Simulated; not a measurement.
# Cs2Hg2Cl6, PBE: a self-consistent calculation at fixed positions

Program: an electronic-structure code (development build), plane waves with its own PAW datasets. The cell is disordered. It was generated, and needn't be a real material.

## Input

Lengths are in Å, energies in eV and positions fractional. Keys for the starting density, mixing and convergence are left out.

```yaml
crystal:
  lattice:
    - [6.306895, 0.422427, -0.635159]
    - [-0.93593, 6.900477, 0.358302]
    - [1.861977, 1.760582, 6.895221]
  atoms:
    - { symbol: Cs, position: [0.312028, 0.332141, 0.019116] }
    - { symbol: Cs, position: [0.858155, 0.879363, 0.463392] }
    - { symbol: Hg, position: [0.680847, 0.777686, 0.980744] }
    - { symbol: Hg, position: [0.352148, 0.001395, 0.703176] }
    - { symbol: Cl, position: [0.405812, 0.871289, 0.26053] }
    - { symbol: Cl, position: [0.146302, 0.784179, 0.05897] }
    - { symbol: Cl, position: [0.85671, 0.476328, 0.851789] }
    - { symbol: Cl, position: [0.849627, 0.497334, 0.229254] }
    - { symbol: Cl, position: [0.257131, 0.348053, 0.488218] }
    - { symbol: Cl, position: [0.301794, 0.660884, 0.594017] }
kpoints:
  mp_grid: { grid: [3, 3, 3], shift: [0.5, 0.0, 0.0] }
magnetization:
  spin_polarized: false
scf:
  occupations: { method: fermi_dirac }
  lower_state_search: "off"
hamiltonian:
  pseudopotentials: { kind: paw }
  xc: pbe
basis:
  ecutwfc: 420
```

## Result

- Free energy: -45450.4300 eV per cell, -4545.0430 eV per atom (its zero depends on the PAW datasets)
- Energy extrapolated to zero smearing: -45450.3080 eV per cell
- Valence electrons: 100
- k-points at the start of the run: 14
- Spin: not polarised

Electrons near each atom are the smooth valence density's integral over a sphere (radii in Å: Cs 1.40, Hg 1.40, Cl 1.28). The spheres may overlap, only waves up to 11 Å⁻¹ are summed, and the values aren't ionic charges.

| Atom | Electrons |
|---|---|
| Cs 1 | 6.70 |
| Cs 2 | 6.69 |
| Hg 3 | 18.42 |
| Hg 4 | 18.43 |
| Cl 5 | 6.17 |
| Cl 6 | 6.15 |
| Cl 7 | 6.15 |
| Cl 8 | 6.16 |
| Cl 9 | 6.12 |
| Cl 10 | 6.15 |

Long-wave Fourier components of the smooth valence density, as its integral over the cell times exp(-iG·r), in electrons:

| h k l | d, Å | Re | Im |
|---|---|---|---|
| 0 0 1 | 6.979 | 11.4 | 10.5 |
| 0 1 0 | 6.699 | 8.95 | 25.7 |
| 1 0 0 | 6.210 | -12.6 | -9.18 |
| 0 1 1 | 5.649 | -4.84 | 23.7 |
| 1 0 1 | 5.178 | 7.89 | 9.21 |
| 1 -1 0 | 4.859 | -0.03 | -6.41 |
| 1 1 1 | 4.305 | -3.72 | -13.5 |
| 1 1 0 | 4.301 | -29.0 | -14.6 |
| 0 1 -1 | 4.292 | -7.23 | 1.47 |
| 1 0 -1 | 4.240 | -11.3 | 25.7 |
| 1 -1 -1 | 4.063 | 0.89 | 5.46 |
| 1 -1 1 | 3.916 | 15.6 | -4.22 |
| 0 1 2 | 3.504 | -7.37 | 3.75 |
| 0 0 2 | 3.489 | 8.51 | -6.03 |

This state isn't known to be the ground state.
